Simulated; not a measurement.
# LiCaO2, a composed functional: a self-consistent calculation at fixed positions

Program: an electronic-structure code (development build), plane waves with its own PAW datasets. The cell is a known structure type with other elements put in, at an estimated volume. It was generated, and needn't be a real material.

## Input

Lengths are in Å, energies in eV and positions fractional. Keys for the starting density, mixing and convergence are left out.

```yaml
crystal:
  lattice:
    - [1.60518, 2.780252, 0.0]
    - [-1.60518, 2.780252, 0.0]
    - [0.0, -1.853501, 5.341709]
  atoms:
    - { symbol: Li, position: [0.0, 0.0, 0.0] }
    - { symbol: Ca, position: [0.5, 0.5, 0.5] }
    - { symbol: O, position: [0.2397, 0.2397, 0.7191] }
    - { symbol: O, position: [0.7603, 0.7603, 0.2809] }
kpoints:
  mp_grid: { grid: [4, 4, 2], shift: [0, 0, 0] }
magnetization:
  spin_polarized: false
scf:
  occupations: { method: fermi_dirac, width: 0.0518 }
hamiltonian:
  pseudopotentials: { kind: paw }
  xc:
    exchange: pbe
    correlation: pbe
    exx: { coeff: 0.259, omega: 0.248 }
basis:
  ecutwfc: 420
```

## Result

The hybrid ran on the mesh above. Its free energy and density were then corrected to a 7×7×4 mesh, by adding the change that a PBE run showed between the two meshes.

- Free energy: -3157.8421 eV per cell, -789.4605 eV per atom (its zero depends on the PAW datasets)
- Valence electrons: 25
- k-points at the start of the run: 14
- Spin: not polarised

Electrons near each atom are the smooth valence density's integral over a sphere (radii in Å: Li 1.40, Ca 1.40, O 0.95). The spheres may overlap, only waves up to 11 Å⁻¹ are summed, and the values aren't ionic charges.

| Atom | Electrons |
|---|---|
| Li 1 | 2.59 |
| Ca 2 | 9.09 |
| O 3 | 5.60 |
| O 4 | 5.60 |

Long-wave Fourier components of the smooth valence density, as its integral over the cell times exp(-iG·r), in electrons:

| h k l | d, Å | Re | Im |
|---|---|---|---|
| 0 0 1 | 5.342 | -7.78 | 0.00 |
| 1 1 -1 | 2.739 | -2.94 | 0.00 |
| 0 1 0 | 2.739 | -2.96 | 0.00 |
| 1 0 0 | 2.739 | -2.96 | 0.00 |
| 0 0 2 | 2.671 | -0.79 | 0.00 |
| 0 1 -1 | 2.627 | -1.35 | 0.00 |
| 1 0 -1 | 2.627 | -1.35 | 0.00 |
| 1 1 0 | 2.627 | -1.34 | 0.00 |
| 0 1 1 | 2.284 | 12.8 | 0.00 |
| 1 0 1 | 2.284 | 12.8 | 0.00 |
| 1 1 -2 | 2.284 | 12.9 | 0.00 |
| 0 1 -2 | 2.100 | -0.28 | 0.00 |
| 1 0 -2 | 2.100 | -0.28 | 0.00 |
| 1 1 1 | 2.100 | -0.30 | 0.00 |

This state isn't known to be the ground state.
